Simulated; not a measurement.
# Pd8Sb8Te8, a composed functional: a self-consistent calculation at fixed positions

Program: an electronic-structure code (development build), plane waves with its own PAW datasets. The cell is disordered. It was generated, and needn't be a real material.

## Input

Lengths are in Å, energies in eV and positions fractional. Keys for the starting density, mixing and convergence are left out.

```yaml
crystal:
  lattice:
    - [8.500262, 0.496423, -0.131834]
    - [-1.177489, 7.749816, -0.856672]
    - [-0.520871, 0.234676, 8.408546]
  atoms:
    - { symbol: Pd, position: [0.879555, 0.072942, 0.772377] }
    - { symbol: Pd, position: [0.855006, 0.653938, 0.673139] }
    - { symbol: Pd, position: [0.537081, 0.325389, 0.26852] }
    - { symbol: Pd, position: [0.897668, 0.316395, 0.530971] }
    - { symbol: Pd, position: [0.957176, 0.423444, 0.905798] }
    - { symbol: Pd, position: [0.175473, 0.548327, 0.640034] }
    - { symbol: Pd, position: [0.976073, 0.561399, 0.271893] }
    - { symbol: Pd, position: [0.22394, 0.889603, 0.514208] }
    - { symbol: Sb, position: [0.876857, 0.875592, 0.04889] }
    - { symbol: Sb, position: [0.198606, 0.843142, 0.170137] }
    - { symbol: Sb, position: [0.614698, 0.270832, 0.814504] }
    - { symbol: Sb, position: [0.871705, 0.917069, 0.44898] }
    - { symbol: Sb, position: [0.691023, 0.55104, 0.057528] }
    - { symbol: Sb, position: [0.41158, 0.708803, 0.949238] }
    - { symbol: Sb, position: [0.396117, 0.073205, 0.992034] }
    - { symbol: Sb, position: [0.546707, 0.929082, 0.65945] }
    - { symbol: Te, position: [0.199887, 0.21198, 0.3726] }
    - { symbol: Te, position: [0.129541, 0.856411, 0.832516] }
    - { symbol: Te, position: [0.83939, 0.21216, 0.1936] }
    - { symbol: Te, position: [0.600146, 0.921679, 0.22118] }
    - { symbol: Te, position: [0.269588, 0.395613, 0.056766] }
    - { symbol: Te, position: [0.410717, 0.647006, 0.345574] }
    - { symbol: Te, position: [0.517546, 0.560399, 0.657697] }
    - { symbol: Te, position: [0.199711, 0.198225, 0.716347] }
kpoints:
  mp_grid: { grid: [2, 3, 2], shift: [0.5, 0.5, 0.5] }
magnetization:
  spin_polarized: false
scf:
  occupations: { method: fermi_dirac }
  lower_state_search: "off"
hamiltonian:
  pseudopotentials: { kind: paw }
  xc:
    exchange: { pbe: { weight: 1.0, kappa: 0.526, mu: 0.216 } }
    correlation: pbe
basis:
  ecutwfc: 420
```

## Result

- Free energy: -163229.6880 eV per cell, -6801.2370 eV per atom (its zero depends on the PAW datasets)
- Energy extrapolated to zero smearing: -163229.4571 eV per cell
- Valence electrons: 392
- k-points at the start of the run: 6
- Spin: not polarised

Electrons near each atom are the smooth valence density's integral over a sphere (radii in Å: Pd 1.40, Sb 1.40, Te 1.40). The spheres may overlap, only waves up to 11 Å⁻¹ are summed, and the values aren't ionic charges.

| Atom | Electrons |
|---|---|
| Pd 1 | 17.20 |
| Pd 2 | 17.09 |
| Pd 3 | 17.12 |
| Pd 4 | 17.05 |
| Pd 5 | 17.08 |
| Pd 6 | 17.11 |
| Pd 7 | 17.02 |
| Pd 8 | 17.21 |
| Sb 9 | 13.13 |
| Sb 10 | 13.19 |
| Sb 11 | 13.11 |
| Sb 12 | 12.97 |
| Sb 13 | 13.10 |
| Sb 14 | 13.26 |
| Sb 15 | 13.23 |
| Sb 16 | 13.02 |
| Te 17 | 13.98 |
| Te 18 | 14.20 |
| Te 19 | 14.05 |
| Te 20 | 14.20 |
| Te 21 | 14.11 |
| Te 22 | 14.12 |
| Te 23 | 14.13 |
| Te 24 | 14.06 |

Long-wave Fourier components of the smooth valence density, as its integral over the cell times exp(-iG·r), in electrons:

| h k l | d, Å | Re | Im |
|---|---|---|---|
| 1 0 0 | 8.452 | 22.2 | -7.23 |
| 0 0 1 | 8.377 | 3.46 | 12.6 |
| 0 1 0 | 7.829 | -7.75 | 6.23 |
| 1 0 -1 | 6.212 | -18.1 | -9.53 |
| 1 -1 0 | 6.040 | -15.4 | 3.60 |
| 0 1 -1 | 5.960 | 0.58 | -6.97 |
| 1 0 1 | 5.719 | -14.4 | 27.1 |
| 0 1 1 | 5.507 | -3.43 | -2.40 |
| 1 1 0 | 5.487 | 13.3 | -11.1 |
| 1 -1 1 | 4.904 | -5.62 | -11.4 |
| 1 -1 -1 | 4.894 | 0.09 | -15.9 |
| 1 1 -1 | 4.838 | -13.2 | 7.97 |
| 1 1 1 | 4.377 | 5.88 | 8.10 |
| 2 0 0 | 4.226 | 3.21 | 27.1 |

This state isn't known to be the ground state.
